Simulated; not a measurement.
# ZrSe2, a composed functional +U: a self-consistent calculation at fixed positions

Program: an electronic-structure code (development build), plane waves with its own PAW datasets. The cell matches entry 1539555 of the Crystallography Open Database, at 1.034 times its volume per atom.

## Input

Lengths are in Å, energies in eV and positions fractional. Keys for the starting density, mixing and convergence are left out.

```yaml
crystal:
  lattice:
    - [1.920313, 3.326075, 0.0]
    - [-1.920313, 3.326075, 0.0]
    - [0.0, 0.0, 6.261494]
  atoms:
    - { symbol: Zr, position: [0.0, 0.0, 0.0] }
    - { symbol: Se, position: [0.3333, 0.3334, 0.25] }
    - { symbol: Se, position: [0.6667, 0.6666, 0.75] }
kpoints:
  mp_grid: { grid: [5, 5, 3], shift: [0.0, 0.0, 0.5] }
magnetization:
  spin_polarized: false
scf:
  occupations: { method: cold, width: 0.0267 }
  lower_state_search: "off"
hamiltonian:
  pseudopotentials: { kind: paw }
  xc: { exchange: r2scan, correlation: pbe }
  hubbard:
    projectors: all-electron-ortho-atomic
    sites: [{ species: Zr, l: d, u_eff: 6.78 }]
basis:
  ecutwfc: 500
```

## Result

- Free energy: -15149.1223 eV per cell, -5049.7074 eV per atom (its zero depends on the PAW datasets)
- Energy extrapolated to zero smearing: -15149.1223 eV per cell
- Valence electrons: 44
- k-points at the start of the run: 24
- Spin: not polarised

Electrons near each atom are the smooth valence density's integral over a sphere (radii in Å: Zr 1.40, Se 1.40). The spheres may overlap, only waves up to 11 Å⁻¹ are summed, and the values aren't ionic charges.

| Atom | Electrons |
|---|---|
| Zr 1 | 9.68 |
| Se 2 | 15.25 |
| Se 3 | 15.25 |

Eigenvalues of the Hubbard occupation matrices (for one spin):

- Zr 1 4d: 0.09 0.10 0.10 0.39 0.39

Long-wave Fourier components of the smooth valence density, as its integral over the cell times exp(-iG·r), in electrons:

| h k l | d, Å | Re | Im |
|---|---|---|---|
| 0 0 1 | 6.261 | 9.62 | 0.00 |
| 0 1 0 | 3.326 | -5.32 | 0.00 |
| 1 0 0 | 3.326 | -5.31 | 0.00 |
| 1 1 0 | 3.326 | -5.31 | 0.00 |
| 0 0 2 | 3.131 | -16.4 | 0.00 |
| 0 1 1 | 2.937 | -13.2 | 0.00 |
| 0 1 -1 | 2.937 | 24.3 | 0.00 |
| 1 0 1 | 2.937 | -13.2 | 0.00 |
| 1 0 -1 | 2.937 | 24.3 | 0.00 |
| 1 1 1 | 2.937 | 24.3 | 0.00 |
| 1 1 -1 | 2.937 | -13.2 | 0.00 |
| 0 1 2 | 2.280 | 12.6 | 0.00 |
| 0 1 -2 | 2.280 | 13.0 | 0.00 |
| 1 0 2 | 2.280 | 12.6 | 0.00 |

This state isn't known to be the ground state.
